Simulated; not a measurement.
# Sm2Pt6, PBE: a self-consistent calculation at fixed positions

Program: an electronic-structure code (development build), plane waves with its own PAW datasets. The cell matches entry 2310230 of the Crystallography Open Database, at 1.034 times its volume per atom.

## Input

Lengths are in Å, energies in eV and positions fractional. Keys for the starting density, mixing and convergence are left out.

```yaml
crystal:
  lattice:
    - [4.10932531, 4.10932531, 0.0]
    - [4.10932531, -4.10932531, 0.0]
    - [0.0, 0.0, 4.10932531]
  atoms:
    - { symbol: Sm, position: [0.0, 0.0, 0.0], spin: 5.0 }
    - { symbol: Sm, position: [0.5, 0.5, 0.0], spin: 5.0 }
    - { symbol: Pt, position: [0.25, 0.75, 0.5] }
    - { symbol: Pt, position: [0.75, 0.25, 0.5] }
    - { symbol: Pt, position: [0.25, 0.25, 0.5] }
    - { symbol: Pt, position: [0.75, 0.75, 0.5] }
    - { symbol: Pt, position: [0.0, 0.5, 0.0] }
    - { symbol: Pt, position: [0.5, 0.0, 0.0] }
kpoints:
  mp_grid: { grid: [3, 3, 5], shift: [0.0, 0.0, 0.5] }
magnetization:
  spin_polarized: true
scf:
  occupations: { method: fermi_dirac }
hamiltonian:
  pseudopotentials: { kind: paw }
  xc: pbe
basis:
  ecutwfc: 420
```

## Result

- Free energy: -91632.8920 eV per cell, -11454.1115 eV per atom (its zero depends on the PAW datasets)
- Energy extrapolated to zero smearing: -91632.6137 eV per cell
- Valence electrons: 140
- k-points at the start of the run: 23 (the crystal's symmetry wasn't imposed)
- Spin: collinear
- Total spin moment of the cell: about 10.1 μB

Electrons near each atom are the smooth valence density's integral over a sphere (radii in Å: Sm 1.40, Pt 1.40). The spheres may overlap, only waves up to 11 Å⁻¹ are summed, and the values aren't ionic charges. The spin moments are the program's own, from other spheres that don't overlap.

| Atom | Electrons | Spin moment, μB |
|---|---|---|
| Sm 1 | 14.01 | 5.19 |
| Sm 2 | 14.01 | 5.19 |
| Pt 3 | 17.01 | -0.09 |
| Pt 4 | 17.01 | -0.09 |
| Pt 5 | 17.01 | -0.09 |
| Pt 6 | 17.01 | -0.09 |
| Pt 7 | 17.01 | -0.09 |
| Pt 8 | 17.01 | -0.09 |

Long-wave Fourier components of the smooth valence density, as its integral over the cell times exp(-iG·r), in electrons:

| h k l | d, Å | Re | Im |
|---|---|---|---|
| 0 0 1 | 4.109 | -4.83 | 0.00 |
| 1 1 0 | 4.109 | -4.85 | 0.00 |
| 1 -1 0 | 4.109 | -4.85 | 0.00 |
| 0 2 0 | 2.906 | -4.26 | 0.00 |
| 1 1 1 | 2.906 | -4.26 | 0.00 |
| 1 1 -1 | 2.906 | -4.26 | 0.00 |
| 1 -1 1 | 2.906 | -4.26 | 0.00 |
| 1 -1 -1 | 2.906 | -4.26 | 0.00 |
| 2 0 0 | 2.906 | -4.26 | 0.00 |
| 0 2 1 | 2.373 | 62.9 | 0.00 |
| 0 2 -1 | 2.373 | 62.9 | 0.00 |
| 2 0 1 | 2.373 | 62.9 | 0.00 |
| 2 0 -1 | 2.373 | 62.9 | 0.00 |
| 0 0 2 | 2.055 | 50.6 | 0.00 |

This state isn't known to be the ground state. An open f shell has many self-consistent states, and a run often ends in a higher one.
